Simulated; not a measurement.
# Ti2Sb4, a composed functional: a self-consistent calculation at fixed positions

Program: an electronic-structure code (development build), plane waves with its own PAW datasets. The cell is a known structure type with other elements put in, then strained and with its atoms displaced. It was generated, and needn't be a real material.

## Input

Lengths are in Å, energies in eV and positions fractional. Keys for the starting density, mixing and convergence are left out.

```yaml
crystal:
  lattice:
    - [3.91609, 0.025449, -0.005441]
    - [0.025449, 3.934939, 0.005627]
    - [-0.012073, 0.012483, 8.783713]
  atoms:
    - { symbol: Ti, position: [0.221608, 0.288887, 0.258793] }
    - { symbol: Ti, position: [0.751557, 0.691836, 0.751095] }
    - { symbol: Sb, position: [0.825241, 0.257722, 0.00244] }
    - { symbol: Sb, position: [0.281084, 0.744582, 0.986622] }
    - { symbol: Sb, position: [0.274217, 0.240099, 0.637215] }
    - { symbol: Sb, position: [0.737067, 0.790154, 0.370724] }
kpoints:
  mp_grid: { grid: [5, 5, 2], shift: [0.5, 0.0, 0.5] }
magnetization:
  spin_polarized: false
scf:
  occupations: { method: fermi_dirac }
  lower_state_search: "off"
hamiltonian:
  pseudopotentials: { kind: paw }
  xc: { exchange: slater, correlation: none }
basis:
  ecutwfc: 420
```

## Result

- Free energy: -29613.5401 eV per cell, -4935.5900 eV per atom (its zero depends on the PAW datasets)
- Energy extrapolated to zero smearing: -29613.4900 eV per cell
- Valence electrons: 84
- k-points at the start of the run: 25
- Spin: not polarised

Electrons near each atom are the smooth valence density's integral over a sphere (radii in Å: Ti 1.40, Sb 1.40). The spheres may overlap, only waves up to 11 Å⁻¹ are summed, and the values aren't ionic charges.

| Atom | Electrons |
|---|---|
| Ti 1 | 10.72 |
| Ti 2 | 10.82 |
| Sb 3 | 13.43 |
| Sb 4 | 13.42 |
| Sb 5 | 13.11 |
| Sb 6 | 13.09 |

Long-wave Fourier components of the smooth valence density, as its integral over the cell times exp(-iG·r), in electrons:

| h k l | d, Å | Re | Im |
|---|---|---|---|
| 0 0 1 | 8.784 | 8.51 | 1.44 |
| 0 0 2 | 4.392 | 1.80 | 2.82 |
| 0 1 0 | 3.935 | -2.81 | -0.62 |
| 1 0 0 | 3.916 | 1.93 | -0.71 |
| 0 1 1 | 3.595 | -4.77 | -2.06 |
| 0 1 -1 | 3.587 | -1.05 | 2.68 |
| 1 0 -1 | 3.580 | 4.54 | 1.43 |
| 1 0 1 | 3.573 | 3.70 | -3.02 |
| 0 1 2 | 2.935 | -14.7 | 2.35 |
| 0 0 3 | 2.928 | 32.0 | 0.62 |
| 1 0 -2 | 2.927 | 16.1 | -0.30 |
| 0 1 -2 | 2.926 | 21.4 | -0.39 |
| 1 0 2 | 2.919 | -13.6 | 0.30 |
| 1 1 0 | 2.794 | -14.1 | -5.34 |

This state isn't known to be the ground state.
